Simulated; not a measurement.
# La2AsO8, PBE with spin-orbit coupling: a self-consistent calculation at fixed positions

Program: an electronic-structure code (development build), plane waves with its own PAW datasets. The cell is a crystal's, with a point defect. It was generated, and needn't be a real material.

## Input

Lengths are in Å, energies in eV and positions fractional. Keys for the starting density, mixing and convergence are left out.

```yaml
crystal:
  lattice:
    - [-3.553966, 3.511032, 3.211735]
    - [3.508528, -3.529351, 3.181929]
    - [3.5949, 3.570285, -3.231868]
  atoms:
    - { symbol: La, position: [0.00846, 0.999568, 0.007211] }
    - { symbol: La, position: [0.770137, 0.275573, 0.467102] }
    - { symbol: As, position: [0.254176, 0.836827, 0.514957] }
    - { symbol: O, position: [0.47909, 0.30601, 0.183606] }
    - { symbol: O, position: [0.042381, 0.358522, 0.293912] }
    - { symbol: O, position: [0.154547, 0.312708, 0.861372] }
    - { symbol: O, position: [0.064207, 0.743712, 0.720688] }
    - { symbol: O, position: [0.250515, 0.949311, 0.314016] }
    - { symbol: O, position: [0.675229, 0.474379, 0.779396] }
    - { symbol: O, position: [0.6099, 0.939513, 0.658944] }
    - { symbol: O, position: [0.647457, 0.864268, 0.147542] }
kpoints:
  mp_grid: { grid: [4, 4, 4], shift: [0.0, 0.5, 0.0] }
magnetization:
  noncollinear: true
  spin_orbit: true
scf:
  occupations: { method: methfessel_paxton, width: 0.2061 }
hamiltonian:
  pseudopotentials: { kind: paw_fr }
  xc: pbe
basis:
  ecutwfc: 420
```

## Result

- Free energy: -21896.2693 eV per cell, -1990.5699 eV per atom (its zero depends on the PAW datasets)
- Energy extrapolated to zero smearing: -21896.2707 eV per cell
- Valence electrons: 85
- k-points at the start of the run: 32
- Spin: spinor wavefunctions, with every site's spin moment under 0.01 μB

Electrons near each atom are the smooth valence density's integral over a sphere (radii in Å: La 1.40, As 1.40, O 0.95). The spheres may overlap, only waves up to 11 Å⁻¹ are summed, and the values aren't ionic charges.

| Atom | Electrons |
|---|---|
| La 1 | 8.68 |
| La 2 | 8.65 |
| As 3 | 15.74 |
| O 4 | 5.47 |
| O 5 | 5.60 |
| O 6 | 5.34 |
| O 7 | 5.67 |
| O 8 | 6.01 |
| O 9 | 5.38 |
| O 10 | 5.65 |
| O 11 | 5.38 |

Long-wave Fourier components of the smooth valence density, as its integral over the cell times exp(-iG·r), in electrons:

| h k l | d, Å | Re | Im |
|---|---|---|---|
| 0 0 1 | 5.044 | -9.69 | -0.83 |
| 1 -1 0 | 4.986 | -11.3 | -7.12 |
| 1 0 -1 | 4.785 | 6.98 | 3.05 |
| 0 1 -1 | 4.758 | 5.79 | -3.25 |
| 1 0 0 | 4.732 | 5.41 | -7.01 |
| 0 1 0 | 4.719 | 12.9 | 1.57 |
| 1 -1 -1 | 3.551 | 23.2 | 7.26 |
| 1 -1 1 | 3.540 | 28.2 | 6.91 |
| 1 1 -1 | 3.197 | -7.15 | 6.23 |
| 1 0 -2 | 2.871 | -4.23 | -16.1 |
| 0 1 -2 | 2.862 | -0.60 | 13.1 |
| 2 -1 -1 | 2.844 | 2.39 | -14.6 |
| 1 0 1 | 2.837 | -1.38 | 9.38 |
| 0 1 1 | 2.837 | -10.7 | -11.9 |

A later search on this cell and these settings reached a state 45 meV per atom lower, so the state above isn't the ground state.
